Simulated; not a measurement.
# AgP11PdZr2, r2SCAN: a self-consistent calculation at fixed positions

Program: an electronic-structure code (development build), plane waves with its own PAW datasets. The cell is a known structure type with other elements put in, at an estimated volume. It was generated, and needn't be a real material.

## Input

Lengths are in Å, energies in eV and positions fractional. Keys for the starting density, mixing and convergence are left out.

```yaml
crystal:
  lattice:
    - [5.180877, 3.87333, 0.0]
    - [5.180877, -3.87333, 0.0]
    - [3.752715, 0.0, -7.787139]
  atoms:
    - { symbol: Ag, position: [0.0, 0.0, 0.0] }
    - { symbol: P, position: [0.233, 0.8, 0.6902] }
    - { symbol: P, position: [0.2, 0.767, 0.3098] }
    - { symbol: P, position: [0.767, 0.2, 0.3098] }
    - { symbol: P, position: [0.8, 0.233, 0.6902] }
    - { symbol: Pd, position: [0.0, 0.0, 0.5] }
    - { symbol: P, position: [0.2777, 0.2777, 0.8882] }
    - { symbol: P, position: [0.7223, 0.7223, 0.1118] }
    - { symbol: P, position: [0.3369, 0.6631, 0.0] }
    - { symbol: P, position: [0.6631, 0.3369, 0.0] }
    - { symbol: Zr, position: [0.5068, 0.5068, 0.7637] }
    - { symbol: Zr, position: [0.4932, 0.4932, 0.2363] }
    - { symbol: P, position: [0.2556, 0.2556, 0.3457] }
    - { symbol: P, position: [0.7444, 0.7444, 0.6543] }
    - { symbol: P, position: [0.5, 0.5, 0.5] }
kpoints:
  mp_grid: { grid: [3, 3, 3], shift: [0.5, 0.5, 0.0] }
magnetization:
  spin_polarized: false
scf:
  occupations: { method: fermi_dirac }
  lower_state_search: "off"
hamiltonian:
  pseudopotentials: { kind: paw }
  xc: r2scan
basis:
  ecutwfc: 500
```

## Result

- Free energy: -31313.9102 eV per cell, -2087.5940 eV per atom (its zero depends on the PAW datasets)
- Energy extrapolated to zero smearing: -31313.7299 eV per cell
- Valence electrons: 116
- k-points at the start of the run: 10
- Spin: not polarised

Electrons near each atom are the smooth valence density's integral over a sphere (radii in Å: Ag 1.40, P 1.39, Pd 1.40, Zr 1.40). The spheres may overlap, only waves up to 11 Å⁻¹ are summed, and the values aren't ionic charges.

| Atom | Electrons |
|---|---|
| Ag 1 | 18.05 |
| P 2 | 4.44 |
| P 3 | 4.44 |
| P 4 | 4.44 |
| P 5 | 4.44 |
| Pd 6 | 17.68 |
| P 7 | 4.49 |
| P 8 | 4.49 |
| P 9 | 4.62 |
| P 10 | 4.62 |
| Zr 11 | 11.61 |
| Zr 12 | 11.61 |
| P 13 | 4.45 |
| P 14 | 4.45 |
| P 15 | 4.60 |

Long-wave Fourier components of the smooth valence density, as its integral over the cell times exp(-iG·r), in electrons:

| h k l | d, Å | Re | Im |
|---|---|---|---|
| 0 0 1 | 7.787 | 2.55 | 0.00 |
| 0 1 0 | 5.961 | 6.81 | 0.00 |
| 1 0 0 | 5.961 | 6.81 | 0.00 |
| 0 1 1 | 5.531 | -4.58 | 0.00 |
| 1 0 1 | 5.531 | -4.58 | 0.00 |
| 1 1 1 | 5.096 | 3.13 | 0.00 |
| 1 1 0 | 4.667 | 57.7 | 0.00 |
| 0 1 -1 | 4.204 | -0.55 | 0.00 |
| 1 0 -1 | 4.204 | -0.55 | 0.00 |
| 1 1 2 | 3.950 | 10.9 | 0.00 |
| 0 0 2 | 3.894 | 12.0 | 0.00 |
| 1 -1 0 | 3.873 | 45.0 | 0.00 |
| 0 1 2 | 3.774 | 45.6 | 0.00 |
| 1 0 2 | 3.774 | 45.6 | 0.00 |

This state isn't known to be the ground state.
